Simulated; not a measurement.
# Zn3PS3, HSE06: a self-consistent calculation at fixed positions

Program: an electronic-structure code (development build), plane waves with its own PAW datasets. The cell is a known structure type with other elements put in, at an estimated volume. It was generated, and needn't be a real material.

## Input

Lengths are in Å, energies in eV and positions fractional. Keys for the starting density, mixing and convergence are left out.

```yaml
crystal:
  lattice:
    - [5.407064, 0.0, 0.0]
    - [-1.478591, 5.200969, 0.0]
    - [-1.478591, -1.957533, 4.818524]
  atoms:
    - { symbol: Zn, position: [0.9957, 0.9957, 0.6088] }
    - { symbol: Zn, position: [0.6088, 0.9957, 0.9957] }
    - { symbol: Zn, position: [0.9957, 0.6088, 0.9957] }
    - { symbol: P, position: [0.4458, 0.4458, 0.4458] }
    - { symbol: S, position: [0.431, 0.431, 0.067] }
    - { symbol: S, position: [0.067, 0.431, 0.431] }
    - { symbol: S, position: [0.431, 0.067, 0.431] }
kpoints:
  mp_grid: { grid: [2, 2, 2], shift: [0, 0, 0] }
magnetization:
  spin_polarized: false
scf:
  occupations: { method: fermi_dirac }
hamiltonian:
  pseudopotentials: { kind: paw }
  xc: hse06
basis:
  ecutwfc: 420
```

## Result

The hybrid ran on the mesh above. Its free energy and density were then corrected to a 4×4×4 mesh, by adding the change that a PBE run showed between the two meshes.

- Free energy: -13419.0157 eV per cell, -1917.0022 eV per atom (its zero depends on the PAW datasets)
- Valence electrons: 59
- k-points at the start of the run: 4
- Spin: not polarised

Electrons near each atom are the smooth valence density's integral over a sphere (radii in Å: Zn 1.40, P 1.39, S 1.32). The spheres may overlap, only waves up to 11 Å⁻¹ are summed, and the values aren't ionic charges.

| Atom | Electrons |
|---|---|
| Zn 1 | 10.82 |
| Zn 2 | 10.82 |
| Zn 3 | 10.82 |
| P 4 | 5.43 |
| S 5 | 5.49 |
| S 6 | 5.49 |
| S 7 | 5.49 |

Long-wave Fourier components of the smooth valence density, as its integral over the cell times exp(-iG·r), in electrons:

| h k l | d, Å | Re | Im |
|---|---|---|---|
| 0 1 0 | 4.819 | 5.47 | 0.48 |
| 1 0 0 | 4.819 | 5.47 | 0.48 |
| 0 0 1 | 4.819 | 5.47 | 0.48 |
| 1 -1 0 | 4.315 | -3.30 | 0.00 |
| 0 1 -1 | 4.315 | -3.30 | 0.00 |
| 1 0 -1 | 4.315 | -3.30 | 0.00 |
| 1 -1 -1 | 3.214 | -15.6 | -4.97 |
| 1 1 -1 | 3.214 | -15.6 | 4.97 |
| 1 -1 1 | 3.214 | -15.6 | 4.97 |
| 0 1 1 | 2.904 | -7.02 | 13.3 |
| 1 0 1 | 2.904 | -7.02 | 13.3 |
| 1 1 0 | 2.904 | -7.02 | 13.3 |
| 0 2 -1 | 2.578 | 0.46 | -9.95 |
| 1 0 -2 | 2.578 | 0.46 | 9.95 |

This state isn't known to be the ground state.
